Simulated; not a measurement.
# Pb3Ag, PBEsol: a self-consistent calculation at fixed positions

Program: an electronic-structure code (development build), plane waves with its own PAW datasets. The cell is a known structure type with other elements put in, then strained and with its atoms displaced. It was generated, and needn't be a real material.

## Input

Lengths are in Å, energies in eV and positions fractional. Keys for the starting density, mixing and convergence are left out.

```yaml
crystal:
  lattice:
    - [4.767756, -0.10675, 0.063798]
    - [-0.10675, 4.750181, -0.003737]
    - [0.063798, -0.003737, 4.631259]
  atoms:
    - { symbol: Pb, position: [0.016949, 0.5628, 0.528421] }
    - { symbol: Pb, position: [0.473828, 0.001915, 0.518063] }
    - { symbol: Pb, position: [0.501109, 0.509923, 0.033506] }
    - { symbol: Ag, position: [0.985853, 0.958407, 0.999304] }
kpoints:
  mp_grid: { grid: [4, 4, 4], shift: [0.5, 0.5, 0.5] }
magnetization:
  spin_polarized: false
scf:
  occupations: { method: methfessel_paxton, width: 0.0757 }
  lower_state_search: "off"
hamiltonian:
  pseudopotentials: { kind: paw }
  xc: pbesol
basis:
  ecutwfc: 420
```

## Result

- Free energy: -42786.3148 eV per cell, -10696.5787 eV per atom (its zero depends on the PAW datasets)
- Energy extrapolated to zero smearing: -42786.3150 eV per cell
- Valence electrons: 61
- k-points at the start of the run: 32
- Spin: not polarised

Electrons near each atom are the smooth valence density's integral over a sphere (radii in Å: Pb 1.40, Ag 1.40). The spheres may overlap, only waves up to 11 Å⁻¹ are summed, and the values aren't ionic charges.

| Atom | Electrons |
|---|---|
| Pb 1 | 12.07 |
| Pb 2 | 12.04 |
| Pb 3 | 12.02 |
| Ag 4 | 17.96 |

Long-wave Fourier components of the smooth valence density, as its integral over the cell times exp(-iG·r), in electrons:

| h k l | d, Å | Re | Im |
|---|---|---|---|
| 1 0 0 | 4.763 | 5.42 | -1.35 |
| 0 1 0 | 4.747 | 5.68 | 8.70 |
| 0 0 1 | 4.630 | 5.38 | 0.93 |
| 1 -1 0 | 3.440 | 5.52 | -5.81 |
| 1 0 1 | 3.366 | 5.72 | 5.82 |
| 0 1 -1 | 3.316 | 4.75 | -0.34 |
| 0 1 1 | 3.313 | 3.85 | 2.39 |
| 1 1 0 | 3.289 | 5.49 | 6.74 |
| 1 0 -1 | 3.276 | 5.06 | 1.11 |
| 1 -1 1 | 2.788 | 32.3 | -1.89 |
| 1 -1 -1 | 2.735 | 30.5 | 4.60 |
| 1 1 1 | 2.705 | 29.0 | -1.66 |
| 1 1 -1 | 2.659 | 29.6 | 4.46 |
| 2 0 0 | 2.381 | 26.5 | 2.37 |

This state isn't known to be the ground state.
